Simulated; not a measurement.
# Co4O2Sn2, r2SCAN: a self-consistent calculation at fixed positions

Program: an electronic-structure code (development build), plane waves with its own PAW datasets. The cell is disordered. It was generated, and needn't be a real material.

## Input

Lengths are in Å, energies in eV and positions fractional. Keys for the starting density, mixing and convergence are left out.

```yaml
crystal:
  lattice:
    - [4.813508, 1.359597, -0.272849]
    - [-0.245344, 4.538559, -0.422941]
    - [-0.561432, 0.143045, 4.516771]
  atoms:
    - { symbol: Co, position: [0.073553, 0.460219, 0.803053] }
    - { symbol: Co, position: [0.168983, 0.943355, 0.875313] }
    - { symbol: Co, position: [0.58887, 0.564548, 0.87581] }
    - { symbol: Co, position: [0.701499, 0.618101, 0.396149] }
    - { symbol: O, position: [0.070859, 0.254482, 0.219311] }
    - { symbol: O, position: [0.787463, 0.13132, 0.999769] }
    - { symbol: Sn, position: [0.179306, 0.689541, 0.354774] }
    - { symbol: Sn, position: [0.468639, 0.130806, 0.564154] }
kpoints:
  mp_grid: { grid: [4, 4, 4], shift: [0.0, 0.0, 0.0] }
magnetization:
  spin_polarized: false
scf:
  occupations: { method: fermi_dirac, width: 0.0983 }
  lower_state_search: "off"
hamiltonian:
  pseudopotentials: { kind: paw }
  xc: r2scan
basis:
  ecutwfc: 500
```

## Result

- Free energy: -33730.2791 eV per cell, -4216.2849 eV per atom (its zero depends on the PAW datasets)
- Energy extrapolated to zero smearing: -33730.1159 eV per cell
- Valence electrons: 108
- k-points at the start of the run: 36
- Spin: not polarised

Electrons near each atom are the smooth valence density's integral over a sphere (radii in Å: Co 1.39, O 0.95, Sn 1.40). The spheres may overlap, only waves up to 11 Å⁻¹ are summed, and the values aren't ionic charges.

| Atom | Electrons |
|---|---|
| Co 1 | 16.97 |
| Co 2 | 17.07 |
| Co 3 | 16.87 |
| Co 4 | 16.86 |
| O 5 | 5.65 |
| O 6 | 5.55 |
| Sn 7 | 12.65 |
| Sn 8 | 12.54 |

Long-wave Fourier components of the smooth valence density, as its integral over the cell times exp(-iG·r), in electrons:

| h k l | d, Å | Re | Im |
|---|---|---|---|
| 1 0 0 | 4.823 | 3.40 | -6.70 |
| 0 0 1 | 4.491 | 3.86 | 16.4 |
| 0 1 0 | 4.449 | -18.0 | 10.4 |
| 1 1 0 | 3.695 | -0.19 | -19.2 |
| 1 0 -1 | 3.577 | 2.45 | -4.22 |
| 0 1 -1 | 3.190 | -2.49 | -3.43 |
| 0 1 1 | 3.132 | 9.08 | -5.48 |
| 1 1 -1 | 3.063 | 15.8 | -8.21 |
| 1 0 1 | 3.058 | 19.3 | -4.61 |
| 1 -1 0 | 2.964 | 2.74 | -12.1 |
| 1 1 1 | 2.682 | 19.5 | -10.1 |
| 1 -1 -1 | 2.575 | -0.12 | 9.90 |
| 2 0 0 | 2.412 | -2.47 | -38.4 |
| 1 -1 1 | 2.384 | 7.80 | 4.35 |

This state isn't known to be the ground state.
